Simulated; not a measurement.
# Se2N2Sr4, a composed functional: a self-consistent calculation at fixed positions

Program: an electronic-structure code (development build), plane waves with its own PAW datasets. The cell is a known structure type with other elements put in, at an estimated volume. It was generated, and needn't be a real material.

## Input

Lengths are in Å, energies in eV and positions fractional. Keys for the starting density, mixing and convergence are left out.

```yaml
crystal:
  lattice:
    - [3.885462, 0.0, 0.0]
    - [1.942731, -9.741848, 0.0]
    - [0.0, 0.0, -5.376085]
  atoms:
    - { symbol: Se, position: [0.041, 0.918, 0.75] }
    - { symbol: Se, position: [0.959, 0.082, 0.25] }
    - { symbol: "N", position: [0.8, 0.4, 0.75] }
    - { symbol: "N", position: [0.2, 0.6, 0.25] }
    - { symbol: Sr, position: [0.215, 0.57, 0.75] }
    - { symbol: Sr, position: [0.785, 0.43, 0.25] }
    - { symbol: Sr, position: [0.401, 0.198, 0.75] }
    - { symbol: Sr, position: [0.599, 0.802, 0.25] }
kpoints:
  mp_grid: { grid: [5, 2, 4], shift: [0.5, 0.0, 0.5] }
magnetization:
  spin_polarized: false
scf:
  occupations: { method: fermi_dirac }
  lower_state_search: "off"
hamiltonian:
  pseudopotentials: { kind: paw }
  xc: { exchange: r2scan, correlation: pbesol }
basis:
  ecutwfc: 500
```

## Result

- Free energy: -25995.7564 eV per cell, -3249.4695 eV per atom (its zero depends on the PAW datasets)
- Energy extrapolated to zero smearing: -25995.6558 eV per cell
- Valence electrons: 82
- k-points at the start of the run: 12
- Spin: not polarised

Electrons near each atom are the smooth valence density's integral over a sphere (radii in Å: Se 1.40, N 1.02, Sr 1.40). The spheres may overlap, only waves up to 11 Å⁻¹ are summed, and the values aren't ionic charges.

| Atom | Electrons |
|---|---|
| Se 1 | 14.94 |
| Se 2 | 14.94 |
| N 3 | 4.67 |
| N 4 | 4.67 |
| Sr 5 | 8.11 |
| Sr 6 | 8.11 |
| Sr 7 | 7.97 |
| Sr 8 | 7.97 |

Long-wave Fourier components of the smooth valence density, as its integral over the cell times exp(-iG·r), in electrons:

| h k l | d, Å | Re | Im |
|---|---|---|---|
| 0 1 0 | 9.742 | 8.16 | 0.00 |
| 0 2 0 | 4.871 | 15.0 | 0.00 |
| 0 1 1 | 4.707 | -0.82 | 0.00 |
| 0 1 -1 | 4.707 | 0.82 | 0.00 |
| 1 0 0 | 3.810 | 19.9 | 0.00 |
| 1 1 0 | 3.810 | 19.9 | 0.00 |
| 0 2 1 | 3.610 | -13.4 | 0.00 |
| 0 2 -1 | 3.610 | 13.4 | 0.00 |
| 1 2 0 | 3.334 | 6.65 | 0.00 |
| 1 -1 0 | 3.334 | 6.65 | 0.00 |
| 0 3 0 | 3.247 | -8.12 | 0.00 |
| 1 0 1 | 3.109 | 13.9 | 0.00 |
| 1 0 -1 | 3.109 | -13.9 | 0.00 |
| 1 1 1 | 3.109 | -13.9 | 0.00 |

This state isn't known to be the ground state.
